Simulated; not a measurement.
# Ni4Ga6, PBE: a self-consistent calculation at fixed positions

Program: an electronic-structure code (development build), plane waves with its own PAW datasets. The cell is strained, with displaced atoms. It was generated, and needn't be a real material.

## Input

Lengths are in Å, energies in eV and positions fractional. Keys for the starting density, mixing and convergence are left out.

```yaml
crystal:
  lattice:
    - [6.034656, 3.397932, 0.082991]
    - [-2.134627, 3.611105, -0.144582]
    - [0.137387, -0.122256, 4.915568]
  atoms:
    - { symbol: Ni, position: [0.138907, 0.484592, 0.151426] }
    - { symbol: Ni, position: [0.661914, 0.05809, 0.201889] }
    - { symbol: Ni, position: [0.326566, 0.015092, 0.859941] }
    - { symbol: Ni, position: [0.856358, 0.437752, 0.885263] }
    - { symbol: Ga, position: [0.97651, 0.932433, 0.01067] }
    - { symbol: Ga, position: [0.503737, 0.540762, 0.956068] }
    - { symbol: Ga, position: [0.168743, 0.516447, 0.630547] }
    - { symbol: Ga, position: [0.651732, 0.02723, 0.668363] }
    - { symbol: Ga, position: [0.334109, 0.975578, 0.363247] }
    - { symbol: Ga, position: [0.823286, 0.527465, 0.341298] }
kpoints:
  mp_grid: { grid: [3, 4, 4], shift: [0.0, 0.0, 0.5] }
magnetization:
  spin_polarized: false
scf:
  occupations: { method: fermi_dirac }
  lower_state_search: "off"
hamiltonian:
  pseudopotentials: { kind: paw }
  xc: pbe
basis:
  ecutwfc: 420
```

## Result

- Free energy: -46059.5614 eV per cell, -4605.9561 eV per atom (its zero depends on the PAW datasets)
- Energy extrapolated to zero smearing: -46059.4986 eV per cell
- Valence electrons: 150
- k-points at the start of the run: 24
- Spin: not polarised

Electrons near each atom are the smooth valence density's integral over a sphere (radii in Å: Ni 1.38, Ga 1.40). The spheres may overlap, only waves up to 11 Å⁻¹ are summed, and the values aren't ionic charges.

| Atom | Electrons |
|---|---|
| Ni 1 | 17.96 |
| Ni 2 | 17.97 |
| Ni 3 | 17.91 |
| Ni 4 | 18.14 |
| Ga 5 | 12.41 |
| Ga 6 | 12.18 |
| Ga 7 | 12.19 |
| Ga 8 | 12.31 |
| Ga 9 | 12.19 |
| Ga 10 | 12.35 |

Long-wave Fourier components of the smooth valence density, as its integral over the cell times exp(-iG·r), in electrons:

| h k l | d, Å | Re | Im |
|---|---|---|---|
| 1 0 0 | 6.923 | 2.75 | 1.45 |
| 0 0 1 | 4.906 | 31.8 | -3.12 |
| 0 1 0 | 4.186 | -0.50 | -4.68 |
| 1 0 1 | 4.046 | 12.4 | -2.44 |
| 1 0 -1 | 3.960 | 0.88 | 6.50 |
| 1 -1 0 | 3.614 | -41.2 | -2.31 |
| 1 1 0 | 3.551 | -25.1 | 1.72 |
| 2 0 0 | 3.461 | -20.6 | -0.12 |
| 0 1 -1 | 3.300 | -5.99 | -2.71 |
| 0 1 1 | 3.080 | -3.07 | -2.59 |
| 1 -1 1 | 3.015 | 16.0 | 0.27 |
| 1 1 -1 | 2.943 | -1.92 | -10.3 |
| 2 0 1 | 2.859 | 2.70 | 11.5 |
| 1 -1 -1 | 2.815 | 2.04 | -6.97 |

This state isn't known to be the ground state.
